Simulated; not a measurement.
# Rh4Sr2B4, a composed functional: a self-consistent calculation at fixed positions

Program: an electronic-structure code (development build), plane waves with its own PAW datasets. The cell is a slab in vacuum. It was generated, and needn't be a real material.

## Input

Lengths are in Å, energies in eV and positions fractional. Keys for the starting density, mixing and convergence are left out.

```yaml
crystal:
  lattice:
    - [9.22015, 0.0, 0.0]
    - [0.143023, -6.203662, 0.0]
    - [0.0, 0.0, 18.57561579]
  atoms:
    - { symbol: Rh, position: [0.250336, 0.679396, 0.45865487] }
    - { symbol: Rh, position: [0.242873, 0.077714, 0.54241086] }
    - { symbol: Rh, position: [0.000355, 0.567832, 0.53554208] }
    - { symbol: Rh, position: [0.002372, 0.176167, 0.45758914] }
    - { symbol: Sr, position: [0.747183, 0.889407, 0.49201881] }
    - { symbol: Sr, position: [0.50567, 0.36875, 0.49663165] }
    - { symbol: B, position: [0.087342, 0.897693, 0.49338741] }
    - { symbol: B, position: [0.426573, 0.886827, 0.4931984] }
    - { symbol: B, position: [0.165685, 0.380241, 0.49420188] }
    - { symbol: B, position: [0.827803, 0.369075, 0.49068513] }
kpoints:
  mp_grid: { grid: [2, 3, 1], shift: [0.0, 0.5, 0.0] }
magnetization:
  spin_polarized: false
scf:
  occupations: { method: fermi_dirac, width: 0.0879 }
  lower_state_search: "off"
hamiltonian:
  pseudopotentials: { kind: paw }
  xc: { exchange: { b88: 0.7, slater: 0.3 }, correlation: pbe }
efield:
  axis: 3
  dipole_correction: true
  amplitude: 0.154
basis:
  ecutwfc: 420
```

## Result

- Free energy: -33076.1990 eV per cell, -3307.6199 eV per atom (its zero depends on the PAW datasets)
- Energy extrapolated to zero smearing: -33076.1029 eV per cell
- Valence electrons: 100
- k-points at the start of the run: 4
- Spin: not polarised

Electrons near each atom are the smooth valence density's integral over a sphere (radii in Å: Rh 1.40, Sr 1.40, B 1.15). The spheres may overlap, only waves up to 11 Å⁻¹ are summed, and the values aren't ionic charges.

| Atom | Electrons |
|---|---|
| Rh 1 | 16.30 |
| Rh 2 | 16.27 |
| Rh 3 | 16.24 |
| Rh 4 | 16.48 |
| Sr 5 | 8.01 |
| Sr 6 | 8.00 |
| B 7 | 2.95 |
| B 8 | 2.41 |
| B 9 | 2.89 |
| B 10 | 2.52 |

Long-wave Fourier components of the smooth valence density, as its integral over the cell times exp(-iG·r), in electrons:

| h k l | d, Å | Re | Im |
|---|---|---|---|
| 0 0 1 | 18.576 | -96.1 | -1.89 |
| 0 0 2 | 9.288 | 85.3 | 3.42 |
| 1 0 0 | 9.218 | 26.7 | -26.1 |
| 1 0 1 | 8.257 | -25.0 | 24.3 |
| 1 0 -1 | 8.257 | -25.8 | 25.1 |
| 1 0 2 | 6.543 | 20.9 | -20.1 |
| 1 0 -2 | 6.543 | 22.5 | -21.5 |
| 0 1 0 | 6.204 | 0.92 | -1.85 |
| 0 0 3 | 6.192 | -69.6 | -4.36 |
| 0 1 1 | 5.884 | -0.23 | 1.87 |
| 0 1 -1 | 5.884 | -1.27 | 1.55 |
| 1 1 0 | 5.202 | 0.35 | -6.93 |
| 0 1 2 | 5.159 | -0.67 | -1.57 |
| 0 1 -2 | 5.159 | 1.23 | -1.09 |

This state isn't known to be the ground state.
